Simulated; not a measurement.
# O2N4H8C2, PBE: a self-consistent calculation at fixed positions

Program: an electronic-structure code (development build), plane waves with its own PAW datasets. The cell is a crystal's, with a point defect. It was generated, and needn't be a real material.

## Input

Lengths are in Å, energies in eV and positions fractional. Keys for the starting density, mixing and convergence are left out.

```yaml
crystal:
  lattice:
    - [5.823957, 0.033366, 0.035284]
    - [0.033366, 5.425535, 0.134574]
    - [0.029642, 0.113054, 4.549505]
  atoms:
    - { symbol: O, position: [0.00382, 0.509402, 0.587509] }
    - { symbol: O, position: [0.497127, 0.000267, 0.406859] }
    - { symbol: "N", position: [0.152913, 0.638335, 0.181634] }
    - { symbol: "N", position: [0.637927, 0.853337, 0.823277] }
    - { symbol: "N", position: [0.857255, 0.351864, 0.181397] }
    - { symbol: "N", position: [0.354009, 0.14833, 0.828262] }
    - { symbol: H, position: [0.255533, 0.7656, 0.294314] }
    - { symbol: H, position: [0.755728, 0.747042, 0.723336] }
    - { symbol: H, position: [0.743228, 0.241928, 0.286916] }
    - { symbol: H, position: [0.243208, 0.247005, 0.717234] }
    - { symbol: H, position: [0.142189, 0.647111, 0.971963] }
    - { symbol: H, position: [0.640406, 0.857379, 0.023695] }
    - { symbol: H, position: [0.860205, 0.355822, 0.970568] }
    - { symbol: C, position: [0.359852, 0.140033, 0.034937] }
    - { symbol: H, position: [0.993227, 0.503829, 0.33189] }
    - { symbol: C, position: [0.501065, 0.007127, 0.672648] }
kpoints:
  mp_grid: { grid: [3, 4, 4], shift: [0.5, 0.5, 0.5] }
magnetization:
  spin_polarized: false
scf:
  occupations: { method: fermi_dirac }
  lower_state_search: "off"
hamiltonian:
  pseudopotentials: { kind: paw }
  xc: pbe
basis:
  ecutwfc: 420
```

## Result

- Free energy: -3279.5680 eV per cell, -204.9730 eV per atom (its zero depends on the PAW datasets)
- Energy extrapolated to zero smearing: -3279.4590 eV per cell
- Valence electrons: 48
- k-points at the start of the run: 24
- Spin: not polarised

Electrons near each atom are the smooth valence density's integral over a sphere (radii in Å: O 0.95, N 1.02, H 0.66, C 1.06). The spheres may overlap, only waves up to 11 Å⁻¹ are summed, and the values aren't ionic charges.

| Atom | Electrons |
|---|---|
| O 1 | 5.51 |
| O 2 | 6.04 |
| N 3 | 5.15 |
| N 4 | 5.76 |
| N 5 | 5.24 |
| N 6 | 6.59 |
| H 7 | 0.86 |
| H 8 | 0.94 |
| H 9 | 1.00 |
| H 10 | 0.98 |
| H 11 | 1.07 |
| H 12 | 1.17 |
| H 13 | 1.08 |
| C 14 | 5.51 |
| H 15 | 0.87 |
| C 16 | 5.85 |

Long-wave Fourier components of the smooth valence density, as its integral over the cell times exp(-iG·r), in electrons:

| h k l | d, Å | Re | Im |
|---|---|---|---|
| 1 0 0 | 5.823 | -4.02 | -2.40 |
| 0 1 0 | 5.420 | 3.61 | -1.88 |
| 0 0 1 | 4.545 | 1.38 | 0.55 |
| 1 1 0 | 3.990 | -22.6 | 0.19 |
| 1 -1 0 | 3.945 | -20.2 | -1.87 |
| 1 0 1 | 3.604 | -1.41 | -6.72 |
| 0 1 1 | 3.571 | -0.33 | 3.32 |
| 1 0 -1 | 3.562 | -0.10 | 3.68 |
| 0 1 -1 | 3.401 | 1.43 | -6.77 |
| 1 1 1 | 3.067 | 3.60 | -11.0 |
| 1 -1 -1 | 3.021 | 6.48 | -9.45 |
| 1 -1 1 | 2.939 | 5.79 | 6.75 |
| 1 1 -1 | 2.934 | 4.05 | 9.89 |
| 2 0 0 | 2.912 | 5.03 | 1.68 |

This state isn't known to be the ground state.
